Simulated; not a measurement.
# In3Rh3Ce2, a composed functional: a self-consistent calculation at fixed positions

Program: an electronic-structure code (development build), plane waves with its own PAW datasets. The cell is a crystal's, with a point defect. It was generated, and needn't be a real material.

## Input

Lengths are in Å, energies in eV and positions fractional. Keys for the starting density, mixing and convergence are left out.

```yaml
crystal:
  lattice:
    - [7.692058, 0.243953, 0.008383]
    - [-3.63476, 6.490703, 0.140822]
    - [0.004355, 0.086996, 3.995208]
  atoms:
    - { symbol: In, position: [0.220453, 0.017922, 0.98576] }
    - { symbol: In, position: [0.827836, 0.796785, 0.008042] }
    - { symbol: In, position: [0.992277, 0.192137, 0.907897] }
    - { symbol: Rh, position: [0.993902, 0.976446, 0.50405] }
    - { symbol: Rh, position: [0.364787, 0.700767, 0.987708] }
    - { symbol: Rh, position: [0.693405, 0.350033, 0.978265] }
    - { symbol: Ce, position: [0.581012, 0.003578, 0.497623] }
    - { symbol: Ce, position: [0.434387, 0.420787, 0.483398] }
kpoints:
  mp_grid: { grid: [3, 3, 5], shift: [0.0, 0.5, 0.0] }
magnetization:
  spin_polarized: false
scf:
  occupations: { method: gaussian, width: 0.0185 }
  lower_state_search: standard
hamiltonian:
  pseudopotentials: { kind: paw }
  xc: { exchange: r2scan, correlation: pbe }
basis:
  ecutwfc: 500
```

## Result

- Free energy: -49255.5338 eV per cell, -6156.9417 eV per atom (its zero depends on the PAW datasets)
- Energy extrapolated to zero smearing: -49255.5325 eV per cell
- Valence electrons: 114
- k-points at the start of the run: 23
- Spin: not polarised

Electrons near each atom are the smooth valence density's integral over a sphere (radii in Å: In 1.40, Rh 1.40, Ce 1.40). The spheres may overlap, only waves up to 11 Å⁻¹ are summed, and the values aren't ionic charges.

| Atom | Electrons |
|---|---|
| In 1 | 11.74 |
| In 2 | 11.85 |
| In 3 | 11.80 |
| Rh 4 | 16.84 |
| Rh 5 | 16.11 |
| Rh 6 | 16.07 |
| Ce 7 | 9.30 |
| Ce 8 | 9.25 |

Long-wave Fourier components of the smooth valence density, as its integral over the cell times exp(-iG·r), in electrons:

| h k l | d, Å | Re | Im |
|---|---|---|---|
| 1 0 0 | 6.829 | 1.52 | 3.76 |
| 0 1 0 | 6.598 | 21.3 | -1.29 |
| 1 -1 0 | 6.462 | 17.8 | 0.04 |
| 0 0 1 | 3.992 | 25.9 | 7.82 |
| 1 1 0 | 3.926 | 33.1 | -8.89 |
| 2 -1 0 | 3.840 | 35.1 | -1.94 |
| 1 -2 0 | 3.716 | 23.9 | -5.05 |
| 0 1 1 | 3.484 | -4.90 | 5.10 |
| 1 0 1 | 3.481 | -1.84 | 5.03 |
| 1 -1 -1 | 3.429 | -8.97 | -3.04 |
| 2 0 0 | 3.415 | 4.15 | 8.93 |
| 1 0 -1 | 3.413 | -1.71 | -3.53 |
| 1 -1 1 | 3.365 | -15.1 | -3.56 |
| 0 1 -1 | 3.352 | -14.4 | 1.34 |

This state isn't known to be the ground state.
